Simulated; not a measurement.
# Yb2Cu2Ga6, r2SCAN: a self-consistent calculation at fixed positions

Program: an electronic-structure code (development build), plane waves with its own PAW datasets. The cell is disordered. It was generated, and needn't be a real material.

## Input

Lengths are in Å, energies in eV and positions fractional. Keys for the starting density, mixing and convergence are left out.

```yaml
crystal:
  lattice:
    - [6.121749, -0.989363, -0.054802]
    - [1.381094, 5.068399, -0.612772]
    - [0.924019, -0.775898, 6.611124]
  atoms:
    - { symbol: Yb, position: [0.273281, 0.138898, 0.697046] }
    - { symbol: Yb, position: [0.454721, 0.668927, 0.933525] }
    - { symbol: Cu, position: [0.950368, 0.427063, 0.079576] }
    - { symbol: Cu, position: [0.615877, 0.872665, 0.329294] }
    - { symbol: Ga, position: [0.037827, 0.888387, 0.227595] }
    - { symbol: Ga, position: [0.831409, 0.139724, 0.584712] }
    - { symbol: Ga, position: [0.558268, 0.439691, 0.455275] }
    - { symbol: Ga, position: [0.955492, 0.797199, 0.839993] }
    - { symbol: Ga, position: [0.269645, 0.256875, 0.256931] }
    - { symbol: Ga, position: [0.634961, 0.160585, 0.004547] }
kpoints:
  mp_grid: { grid: [3, 4, 3], shift: [0.0, 0.0, 0.0] }
magnetization:
  spin_polarized: false
scf:
  occupations: { method: fermi_dirac }
  lower_state_search: standard
hamiltonian:
  pseudopotentials: { kind: paw }
  xc: r2scan
basis:
  ecutwfc: 500
```

## Result

- Free energy: -63616.4514 eV per cell, -6361.6451 eV per atom (its zero depends on the PAW datasets)
- Energy extrapolated to zero smearing: -63616.3329 eV per cell
- Valence electrons: 164
- k-points at the start of the run: 19
- Spin: not polarised

Electrons near each atom are the smooth valence density's integral over a sphere (radii in Å: Yb 1.40, Cu 1.40, Ga 1.40). The spheres may overlap, only waves up to 11 Å⁻¹ are summed, and the values aren't ionic charges.

| Atom | Electrons |
|---|---|
| Yb 1 | 22.06 |
| Yb 2 | 22.06 |
| Cu 3 | 18.38 |
| Cu 4 | 18.39 |
| Ga 5 | 12.05 |
| Ga 6 | 11.99 |
| Ga 7 | 12.01 |
| Ga 8 | 11.95 |
| Ga 9 | 12.06 |
| Ga 10 | 12.15 |

Long-wave Fourier components of the smooth valence density, as its integral over the cell times exp(-iG·r), in electrons:

| h k l | d, Å | Re | Im |
|---|---|---|---|
| 0 0 1 | 6.504 | 17.6 | -6.10 |
| 1 0 0 | 6.077 | -11.8 | 2.04 |
| 0 1 0 | 5.145 | 13.8 | -8.65 |
| 1 0 1 | 4.871 | 22.6 | -3.24 |
| 0 1 -1 | 4.517 | -23.8 | 11.2 |
| 1 1 0 | 4.223 | -7.71 | -6.94 |
| 1 0 -1 | 4.107 | -4.69 | 0.04 |
| 1 -1 0 | 3.685 | 15.2 | 5.83 |
| 0 1 1 | 3.680 | -13.8 | 21.4 |
| 1 1 -1 | 3.630 | -3.89 | -17.0 |
| 1 -1 1 | 3.620 | -11.9 | 12.6 |
| 1 1 1 | 3.460 | 5.70 | 9.27 |
| 0 0 2 | 3.252 | -2.31 | 5.08 |
| 1 0 2 | 3.094 | -25.4 | -3.52 |

This state isn't known to be the ground state.
